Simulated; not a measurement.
# Ge2, PBE: a self-consistent calculation at fixed positions

Program: an electronic-structure code (development build), plane waves with its own PAW datasets. The system is an isolated atom, molecule or cluster in a periodic box.

## Input

Lengths are in Å, energies in eV and positions fractional. Keys for the starting density, mixing and convergence are left out.

```yaml
crystal:
  lattice:
    - [8.951152, 0.0, 0.0]
    - [0.0, 9.572341, 0.0]
    - [0.0, 0.0, 9.189393]
  atoms:
    - { symbol: Ge, position: [0.471874512, 0.4342675, 0.427840459], spin: 4.0 }
    - { symbol: Ge, position: [0.528125488, 0.5657325, 0.572159541] }
kpoints:
  mp_grid: { grid: [1, 1, 1], shift: [0.0, 0.0, 0.0] }
magnetization:
  spin_polarized: true
scf:
  occupations: { method: fermi_dirac }
hamiltonian:
  pseudopotentials: { kind: paw }
  xc: pbe
basis:
  ecutwfc: 420
```

## Result

- Free energy: -8583.9774 eV per cell, -4291.9887 eV per atom (its zero depends on the PAW datasets)
- Energy extrapolated to zero smearing: -8583.8964 eV per cell
- Valence electrons: 28
- k-points at the start of the run: 1
- Spin: collinear
- Total spin moment of the cell: about 1.9 μB

Electrons near each atom are the smooth valence density's integral over a sphere (radii in Å: Ge 1.40). The spheres may overlap, only waves up to 11 Å⁻¹ are summed, and the values aren't ionic charges. The spin moments are the program's own, from other spheres that don't overlap.

| Atom | Electrons | Spin moment, μB |
|---|---|---|
| Ge 1 | 13.19 | 0.15 |
| Ge 2 | 13.19 | 0.15 |

Long-wave Fourier components of the smooth valence density, as its integral over the cell times exp(-iG·r), in electrons:

| h k l | d, Å | Re | Im |
|---|---|---|---|
| 0 1 0 | 9.572 | -24.5 | 0.00 |
| 0 0 1 | 9.189 | -23.9 | 0.00 |
| 1 0 0 | 8.951 | -26.1 | 0.00 |
| 0 1 1 | 6.629 | 16.6 | 0.00 |
| 0 1 -1 | 6.629 | 25.4 | 0.00 |
| 1 1 0 | 6.538 | 21.1 | 0.00 |
| 1 -1 0 | 6.538 | 24.7 | 0.00 |
| 1 0 1 | 6.412 | 20.5 | 0.00 |
| 1 0 -1 | 6.412 | 24.3 | 0.00 |
| 1 1 1 | 5.327 | -12.3 | 0.00 |
| 1 1 -1 | 5.327 | -24.0 | 0.00 |
| 1 -1 1 | 5.327 | -23.7 | 0.00 |
| 1 -1 -1 | 5.327 | -18.7 | 0.00 |
| 0 2 0 | 4.786 | 16.0 | 0.00 |

This state isn't known to be the ground state.
